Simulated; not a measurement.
# S4P4H2Li2, PBE: a self-consistent calculation at fixed positions

Program: an electronic-structure code (development build), plane waves with its own PAW datasets. The cell is a known structure type with other elements put in, then strained and with its atoms displaced. It was generated, and needn't be a real material.

## Input

Lengths are in Å, energies in eV and positions fractional. Keys for the starting density, mixing and convergence are left out.

```yaml
crystal:
  lattice:
    - [4.299793, 0.02989, 0.025457]
    - [1.289271, 5.992276, -0.096094]
    - [0.63783, 1.89716, 8.976437]
  atoms:
    - { symbol: S, position: [0.903387, 0.808094, 0.715371] }
    - { symbol: S, position: [0.091255, 0.186695, 0.283614] }
    - { symbol: S, position: [0.608114, 0.271368, 0.644718] }
    - { symbol: S, position: [0.410245, 0.729143, 0.348085] }
    - { symbol: P, position: [0.794734, 0.060276, 0.750477] }
    - { symbol: P, position: [0.211329, 0.935735, 0.247958] }
    - { symbol: P, position: [0.930676, 0.099229, 0.937002] }
    - { symbol: P, position: [0.077183, 0.896124, 0.072912] }
    - { symbol: H, position: [0.853779, 0.323783, 0.947976] }
    - { symbol: H, position: [0.144899, 0.682017, 0.050022] }
    - { symbol: Li, position: [0.448382, 0.674669, 0.62505] }
    - { symbol: Li, position: [0.546211, 0.318154, 0.378586] }
kpoints:
  mp_grid: { grid: [4, 3, 2], shift: [0.5, 0.5, 0.0] }
magnetization:
  spin_polarized: false
scf:
  occupations: { method: fermi_dirac }
  lower_state_search: "off"
hamiltonian:
  pseudopotentials: { kind: paw }
  xc: pbe
basis:
  ecutwfc: 420
```

## Result

- Free energy: -7051.2079 eV per cell, -587.6007 eV per atom (its zero depends on the PAW datasets)
- Energy extrapolated to zero smearing: -7051.1258 eV per cell
- Valence electrons: 52
- k-points at the start of the run: 12
- Spin: not polarised

Electrons near each atom are the smooth valence density's integral over a sphere (radii in Å: S 1.32, P 1.39, H 0.66, Li 1.40). The spheres may overlap, only waves up to 11 Å⁻¹ are summed, and the values aren't ionic charges.

| Atom | Electrons |
|---|---|
| S 1 | 6.12 |
| S 2 | 6.12 |
| S 3 | 6.22 |
| S 4 | 6.25 |
| P 5 | 7.54 |
| P 6 | 7.78 |
| P 7 | 6.20 |
| P 8 | 6.40 |
| H 9 | 0.77 |
| H 10 | 0.80 |
| Li 11 | 2.74 |
| Li 12 | 2.75 |

Long-wave Fourier components of the smooth valence density, as its integral over the cell times exp(-iG·r), in electrons:

| h k l | d, Å | Re | Im |
|---|---|---|---|
| 0 0 1 | 9.004 | -2.77 | -0.35 |
| 0 1 0 | 5.876 | 12.7 | 0.20 |
| 0 1 1 | 5.412 | 7.33 | -0.10 |
| 0 1 -1 | 4.543 | 4.72 | 0.55 |
| 0 0 2 | 4.502 | -10.8 | -0.48 |
| 1 0 0 | 4.195 | 4.03 | 0.23 |
| 0 1 2 | 3.953 | -2.16 | -0.69 |
| 1 0 1 | 3.854 | -2.85 | -0.23 |
| 1 1 0 | 3.806 | 15.6 | -0.33 |
| 1 0 -1 | 3.753 | 23.0 | -0.55 |
| 1 1 1 | 3.717 | -11.5 | -0.21 |
| 1 1 -1 | 3.327 | 10.9 | -0.04 |
| 0 1 -2 | 3.286 | -6.63 | -0.45 |
| 1 1 2 | 3.156 | 5.55 | -0.19 |

This state isn't known to be the ground state.
